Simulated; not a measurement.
# Al5PbNi4La2, PBE: a self-consistent calculation at fixed positions

Program: an electronic-structure code (development build), plane waves with its own PAW datasets. The cell is a crystal's, with a point defect. It was generated, and needn't be a real material.

## Input

Lengths are in Å, energies in eV and positions fractional. Keys for the starting density, mixing and convergence are left out.

```yaml
crystal:
  lattice:
    - [5.146843, 3.999623, -0.137086]
    - [5.060836, -3.887937, -0.047776]
    - [0.093356, 0.058568, -5.073149]
  atoms:
    - { symbol: Al, position: [0.506742, 0.910859, 0.744162] }
    - { symbol: Pb, position: [0.526144, 0.07641, 0.25542] }
    - { symbol: Al, position: [0.931177, 0.468811, 0.28044] }
    - { symbol: Al, position: [0.062412, 0.547318, 0.735123] }
    - { symbol: Ni, position: [0.178147, 0.197009, 0.011032] }
    - { symbol: Ni, position: [0.783633, 0.8052, 0.495259] }
    - { symbol: Ni, position: [0.80892, 0.780245, 0.965389] }
    - { symbol: Ni, position: [0.201594, 0.174556, 0.488048] }
    - { symbol: Al, position: [0.035255, 0.94007, 0.746573] }
    - { symbol: Al, position: [0.933948, 0.055994, 0.250044] }
    - { symbol: La, position: [0.652242, 0.328945, 0.738941] }
    - { symbol: La, position: [0.347064, 0.64042, 0.232866] }
kpoints:
  mp_grid: { grid: [3, 3, 4], shift: [0.0, 0.5, 0.0] }
magnetization:
  spin_polarized: false
scf:
  occupations: { method: fermi_dirac }
  lower_state_search: "off"
hamiltonian:
  pseudopotentials: { kind: paw }
  xc: pbe
basis:
  ecutwfc: 420
```

## Result

- Free energy: -50456.9060 eV per cell, -4204.7422 eV per atom (its zero depends on the PAW datasets)
- Energy extrapolated to zero smearing: -50456.8176 eV per cell
- Valence electrons: 123
- k-points at the start of the run: 19
- Spin: not polarised

Electrons near each atom are the smooth valence density's integral over a sphere (radii in Å: Al 1.40, Pb 1.40, Ni 1.38, La 1.40). The spheres may overlap, only waves up to 11 Å⁻¹ are summed, and the values aren't ionic charges.

| Atom | Electrons |
|---|---|
| Al 1 | 2.59 |
| Pb 2 | 12.59 |
| Al 3 | 2.40 |
| Al 4 | 2.47 |
| Ni 5 | 17.90 |
| Ni 6 | 18.27 |
| Ni 7 | 18.13 |
| Ni 8 | 18.05 |
| Al 9 | 2.58 |
| Al 10 | 2.56 |
| La 11 | 8.31 |
| La 12 | 8.26 |

Long-wave Fourier components of the smooth valence density, as its integral over the cell times exp(-iG·r), in electrons:

| h k l | d, Å | Re | Im |
|---|---|---|---|
| 1 0 0 | 6.303 | 6.35 | 3.43 |
| 0 1 0 | 6.175 | 24.8 | -3.52 |
| 1 1 0 | 5.100 | -45.4 | 2.01 |
| 0 0 1 | 5.070 | -1.07 | -8.42 |
| 1 0 1 | 4.030 | -7.03 | 7.44 |
| 1 -1 0 | 3.942 | 45.4 | -3.32 |
| 0 1 1 | 3.927 | -6.22 | -6.45 |
| 0 1 -1 | 3.910 | -2.89 | 7.25 |
| 1 0 -1 | 3.875 | 15.1 | -9.61 |
| 1 1 1 | 3.662 | 2.40 | 5.16 |
| 1 1 -1 | 3.532 | -0.27 | -5.70 |
| 2 0 0 | 3.152 | -36.2 | -6.25 |
| 2 1 0 | 3.147 | -44.8 | -12.9 |
| 1 -1 1 | 3.146 | 6.37 | 7.30 |

This state isn't known to be the ground state.
